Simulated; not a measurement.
# SCBH5, r2SCAN: a self-consistent calculation at fixed positions

Program: an electronic-structure code (development build), plane waves with its own PAW datasets. The system is an isolated atom, molecule or cluster in a periodic box.

## Input

Lengths are in Å, energies in eV and positions fractional. Keys for the starting density, mixing and convergence are left out.

```yaml
crystal:
  lattice:
    - [12.991147, 0.0, 0.0]
    - [0.0, 12.551347, 0.0]
    - [0.0, 0.0, 15.089583]
  atoms:
    - { symbol: S, position: [0.571992812, 0.582376301, 0.487919206] }
    - { symbol: C, position: [0.543233647, 0.485998715, 0.404743243] }
    - { symbol: B, position: [0.497168521, 0.51136013, 0.589279556] }
    - { symbol: H, position: [0.460364457, 0.451169672, 0.420559128] }
    - { symbol: H, position: [0.596514446, 0.417623699, 0.409952378] }
    - { symbol: H, position: [0.539339165, 0.520950658, 0.347374735] }
    - { symbol: H, position: [0.53202905, 0.502448754, 0.652625265] }
    - { symbol: H, position: [0.403485554, 0.469788352, 0.572463809] }
kpoints:
  mp_grid: { grid: [1, 1, 1], shift: [0.0, 0.0, 0.0] }
magnetization:
  spin_polarized: false
scf:
  occupations: { method: cold, width: 0.1054 }
  lower_state_search: "off"
hamiltonian:
  pseudopotentials: { kind: paw }
  xc: r2scan
basis:
  ecutwfc: 500
```

## Result

- Free energy: -1392.7962 eV per cell, -174.0995 eV per atom (its zero depends on the PAW datasets)
- Energy extrapolated to zero smearing: -1392.7962 eV per cell
- Valence electrons: 18
- k-points at the start of the run: 1
- Spin: not polarised

Electrons near each atom are the smooth valence density's integral over a sphere (radii in Å: S 1.32, C 1.06, B 1.15, H 0.66). The spheres may overlap, only waves up to 11 Å⁻¹ are summed, and the values aren't ionic charges.

| Atom | Electrons |
|---|---|
| S 1 | 5.54 |
| C 2 | 4.56 |
| B 3 | 2.94 |
| H 4 | 0.77 |
| H 5 | 0.86 |
| H 6 | 1.04 |
| H 7 | 0.91 |
| H 8 | 0.69 |

Long-wave Fourier components of the smooth valence density, as its integral over the cell times exp(-iG·r), in electrons:

| h k l | d, Å | Re | Im |
|---|---|---|---|
| 0 0 1 | 15.090 | -15.2 | -1.63 |
| 1 0 0 | 12.991 | -16.2 | 3.71 |
| 0 1 0 | 12.551 | -16.3 | 1.96 |
| 1 0 1 | 9.845 | 14.8 | -1.79 |
| 1 0 -1 | 9.845 | 12.4 | -4.72 |
| 0 1 1 | 9.649 | 13.4 | -0.54 |
| 0 1 -1 | 9.649 | 14.0 | -3.43 |
| 1 1 0 | 9.027 | 13.6 | -4.87 |
| 1 -1 0 | 9.027 | 15.8 | -1.50 |
| 1 1 1 | 7.746 | -12.1 | 3.07 |
| 1 1 -1 | 7.746 | -10.4 | 5.87 |
| 1 -1 1 | 7.746 | -14.7 | -0.13 |
| 1 -1 -1 | 7.746 | -12.0 | 2.27 |
| 0 0 2 | 7.545 | 8.63 | 2.71 |

This state isn't known to be the ground state.
